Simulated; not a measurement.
# Sr2Ir4H8, r2SCAN: a self-consistent calculation at fixed positions

Program: an electronic-structure code (development build), plane waves with its own PAW datasets. The cell is a known structure type with other elements put in, at an estimated volume. It was generated, and needn't be a real material.

## Input

Lengths are in Å, energies in eV and positions fractional. Keys for the starting density, mixing and convergence are left out.

```yaml
crystal:
  lattice:
    - [0.0, 5.77658643, 0.0]
    - [5.77658643, 0.0, 0.0]
    - [2.88829372, 2.88829372, -5.78082497]
  atoms:
    - { symbol: Sr, position: [0.0, 0.0, 0.0] }
    - { symbol: Sr, position: [0.75, 0.25, 0.5] }
    - { symbol: Ir, position: [0.24, 0.24, 0.52] }
    - { symbol: Ir, position: [0.99, 0.49, 0.02] }
    - { symbol: Ir, position: [0.51, 0.01, 0.98] }
    - { symbol: Ir, position: [0.76, 0.76, 0.48] }
    - { symbol: H, position: [0.86, 0.7, 0.6] }
    - { symbol: H, position: [0.45, 0.79, 0.1] }
    - { symbol: H, position: [0.54, 0.7, 0.6] }
    - { symbol: H, position: [0.45, 0.11, 0.1] }
    - { symbol: H, position: [0.89, 0.55, 0.9] }
    - { symbol: H, position: [0.3, 0.14, 0.4] }
    - { symbol: H, position: [0.21, 0.55, 0.9] }
    - { symbol: H, position: [0.3, 0.46, 0.4] }
kpoints:
  mp_grid: { grid: [4, 4, 3], shift: [0.0, 0.0, 0.0] }
magnetization:
  spin_polarized: false
scf:
  occupations: { method: fermi_dirac, width: 0.1475 }
  lower_state_search: "off"
hamiltonian:
  pseudopotentials: { kind: paw }
  xc: r2scan
basis:
  ecutwfc: 500
```

## Result

- Free energy: -54999.7677 eV per cell, -3928.5548 eV per atom (its zero depends on the PAW datasets)
- Energy extrapolated to zero smearing: -54999.7352 eV per cell
- Valence electrons: 96
- k-points at the start of the run: 17
- Spin: not polarised

Electrons near each atom are the smooth valence density's integral over a sphere (radii in Å: Sr 1.40, Ir 1.40, H 0.66). The spheres may overlap, only waves up to 11 Å⁻¹ are summed, and the values aren't ionic charges.

| Atom | Electrons |
|---|---|
| Sr 1 | 8.33 |
| Sr 2 | 8.33 |
| Ir 3 | 17.10 |
| Ir 4 | 17.10 |
| Ir 5 | 17.10 |
| Ir 6 | 17.10 |
| H 7 | 1.45 |
| H 8 | 1.45 |
| H 9 | 1.45 |
| H 10 | 1.45 |
| H 11 | 1.45 |
| H 12 | 1.45 |
| H 13 | 1.45 |
| H 14 | 1.45 |

Long-wave Fourier components of the smooth valence density, as its integral over the cell times exp(-iG·r), in electrons:

| h k l | d, Å | Re | Im |
|---|---|---|---|
| 0 1 0 | 5.168 | 7.49 | -7.49 |
| 1 0 0 | 5.168 | 7.49 | 7.49 |
| 0 1 1 | 5.168 | 7.49 | 7.49 |
| 1 0 1 | 5.168 | 7.49 | -7.49 |
| 1 1 0 | 3.336 | -36.1 | 0.00 |
| 1 1 2 | 3.336 | -36.1 | 0.00 |
| 1 -1 1 | 3.336 | -36.2 | 0.00 |
| 1 -1 -1 | 3.336 | -36.2 | 0.00 |
| 0 1 -1 | 3.206 | 2.71 | 2.71 |
| 1 0 -1 | 3.206 | 2.71 | -2.71 |
| 0 1 2 | 3.206 | 2.71 | -2.71 |
| 1 0 2 | 3.206 | 2.71 | 2.71 |
| 0 0 2 | 2.890 | 48.7 | 0.00 |
| 0 2 1 | 2.888 | 49.3 | 0.00 |

This state isn't known to be the ground state.
